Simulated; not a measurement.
# Ti2O4, r2SCAN: a self-consistent calculation at fixed positions

Program: an electronic-structure code (development build), plane waves with its own PAW datasets. The cell is strained, with displaced atoms. It was generated, and needn't be a real material.

## Input

Lengths are in Å, energies in eV and positions fractional. Keys for the starting density, mixing and convergence are left out.

```yaml
crystal:
  lattice:
    - [-1.87509855, 1.87547566, 4.7182282]
    - [1.87531942, -1.87516531, 4.71819263]
    - [1.8749438, 1.87501056, -4.71810484]
  atoms:
    - { symbol: Ti, position: [0.97122247, 0.95702155, 0.93215593], spin: 1.0 }
    - { symbol: Ti, position: [0.73583281, 0.21935879, 0.48090282], spin: 1.0 }
    - { symbol: O, position: [0.16908675, 0.16087187, 0.98948379] }
    - { symbol: O, position: [0.88232208, 0.43149349, 0.49325123] }
    - { symbol: O, position: [0.58795458, 0.07947455, 0.52776662] }
    - { symbol: O, position: [0.81863674, 0.82655339, 0.02303561] }
kpoints:
  mp_grid: { grid: [5, 5, 7], shift: [0.0, 0.0, 0.0] }
magnetization:
  spin_polarized: true
scf:
  occupations: { method: fermi_dirac }
hamiltonian:
  pseudopotentials: { kind: paw }
  xc: r2scan
basis:
  ecutwfc: 500
```

## Result

- Free energy: -7285.9960 eV per cell, -1214.3327 eV per atom (its zero depends on the PAW datasets)
- Energy extrapolated to zero smearing: -7285.9960 eV per cell
- Valence electrons: 48
- k-points at the start of the run: 88
- Spin: collinear, with every site's spin moment under 0.01 μB

Electrons near each atom are the smooth valence density's integral over a sphere (radii in Å: Ti 1.40, O 0.95). The spheres may overlap, only waves up to 11 Å⁻¹ are summed, and the values aren't ionic charges.

| Atom | Electrons |
|---|---|
| Ti 1 | 13.21 |
| Ti 2 | 13.85 |
| O 3 | 6.03 |
| O 4 | 6.00 |
| O 5 | 6.09 |
| O 6 | 5.90 |

Long-wave Fourier components of the smooth valence density, as its integral over the cell times exp(-iG·r), in electrons:

| h k l | d, Å | Re | Im |
|---|---|---|---|
| 1 1 -1 | 4.718 | -0.97 | -1.30 |
| 1 0 0 | 3.485 | 11.0 | 15.5 |
| 0 1 -1 | 3.485 | 11.1 | 10.4 |
| 0 1 0 | 3.485 | 13.9 | -9.89 |
| 1 0 -1 | 3.485 | 11.8 | -14.5 |
| 1 -1 0 | 2.652 | 0.20 | -0.98 |
| 0 0 1 | 2.652 | -0.54 | 2.15 |
| 2 1 -1 | 2.410 | -1.82 | 1.81 |
| 1 2 -1 | 2.410 | -3.26 | -1.60 |
| 1 2 -2 | 2.410 | -1.22 | -0.55 |
| 2 1 -2 | 2.410 | -0.01 | -4.30 |
| 2 2 -2 | 2.359 | 6.67 | 0.99 |
| 2 0 -1 | 2.312 | 3.84 | -1.33 |
| 0 2 -1 | 2.312 | 1.82 | 1.66 |

This state isn't known to be the ground state.
